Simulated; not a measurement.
# RuSr2H6, PBE with spin-orbit coupling: a self-consistent calculation at fixed positions

Program: an electronic-structure code (development build), plane waves with its own PAW datasets. The cell matches entry 1541263 of the Crystallography Open Database, at 1.032 times its volume per atom.

## Input

Lengths are in Å, energies in eV and positions fractional. Keys for the starting density, mixing and convergence are left out.

```yaml
crystal:
  lattice:
    - [0.0, 3.840267, 3.840267]
    - [3.840267, 0.0, 3.840267]
    - [3.840267, 3.840267, 0.0]
  atoms:
    - { symbol: Ru, position: [0.0, 0.0, 0.0] }
    - { symbol: Sr, position: [0.25, 0.25, 0.25] }
    - { symbol: Sr, position: [0.75, 0.75, 0.75] }
    - { symbol: H, position: [0.777, 0.223, 0.223] }
    - { symbol: H, position: [0.223, 0.777, 0.223] }
    - { symbol: H, position: [0.223, 0.777, 0.777] }
    - { symbol: H, position: [0.777, 0.223, 0.777] }
    - { symbol: H, position: [0.223, 0.223, 0.777] }
    - { symbol: H, position: [0.777, 0.777, 0.223] }
kpoints:
  mp_grid: { grid: [4, 4, 4], shift: [0.0, 0.0, 0.0] }
magnetization:
  noncollinear: true
  spin_orbit: true
scf:
  occupations: { method: methfessel_paxton, width: 0.0428 }
hamiltonian:
  pseudopotentials: { kind: paw_fr }
  xc: pbe
basis:
  ecutwfc: 420
```

## Result

- Free energy: -13070.4331 eV per cell, -1452.2703 eV per atom (its zero depends on the PAW datasets)
- Energy extrapolated to zero smearing: -13070.4331 eV per cell
- Valence electrons: 42
- k-points at the start of the run: 8
- Spin: spinor wavefunctions, with every site's spin moment under 0.01 μB

Electrons near each atom are the smooth valence density's integral over a sphere (radii in Å: Ru 1.40, Sr 1.40, H 0.66). The spheres may overlap, only waves up to 11 Å⁻¹ are summed, and the values aren't ionic charges.

| Atom | Electrons |
|---|---|
| Ru 1 | 15.65 |
| Sr 2 | 8.02 |
| Sr 3 | 8.02 |
| H 4 | 0.69 |
| H 5 | 0.69 |
| H 6 | 0.69 |
| H 7 | 0.69 |
| H 8 | 0.69 |
| H 9 | 0.69 |

Long-wave Fourier components of the smooth valence density, as its integral over the cell times exp(-iG·r), in electrons:

| h k l | d, Å | Re | Im |
|---|---|---|---|
| 0 0 1 | 4.434 | 13.6 | 0.00 |
| 0 1 0 | 4.434 | 13.6 | 0.00 |
| 1 0 0 | 4.434 | 13.6 | 0.00 |
| 1 1 1 | 4.434 | 13.6 | 0.00 |
| 0 1 1 | 3.840 | 1.57 | 0.00 |
| 1 0 1 | 3.840 | 1.57 | 0.00 |
| 1 1 0 | 3.840 | 1.57 | 0.00 |
| 1 2 1 | 2.716 | 15.7 | 0.00 |
| 2 1 1 | 2.716 | 15.7 | 0.00 |
| 0 1 -1 | 2.716 | 15.7 | 0.00 |
| 1 0 -1 | 2.716 | 15.7 | 0.00 |
| 1 1 2 | 2.716 | 15.7 | 0.00 |
| 1 -1 0 | 2.716 | 15.7 | 0.00 |
| 0 1 2 | 2.316 | 6.85 | 0.00 |

This state isn't known to be the ground state.
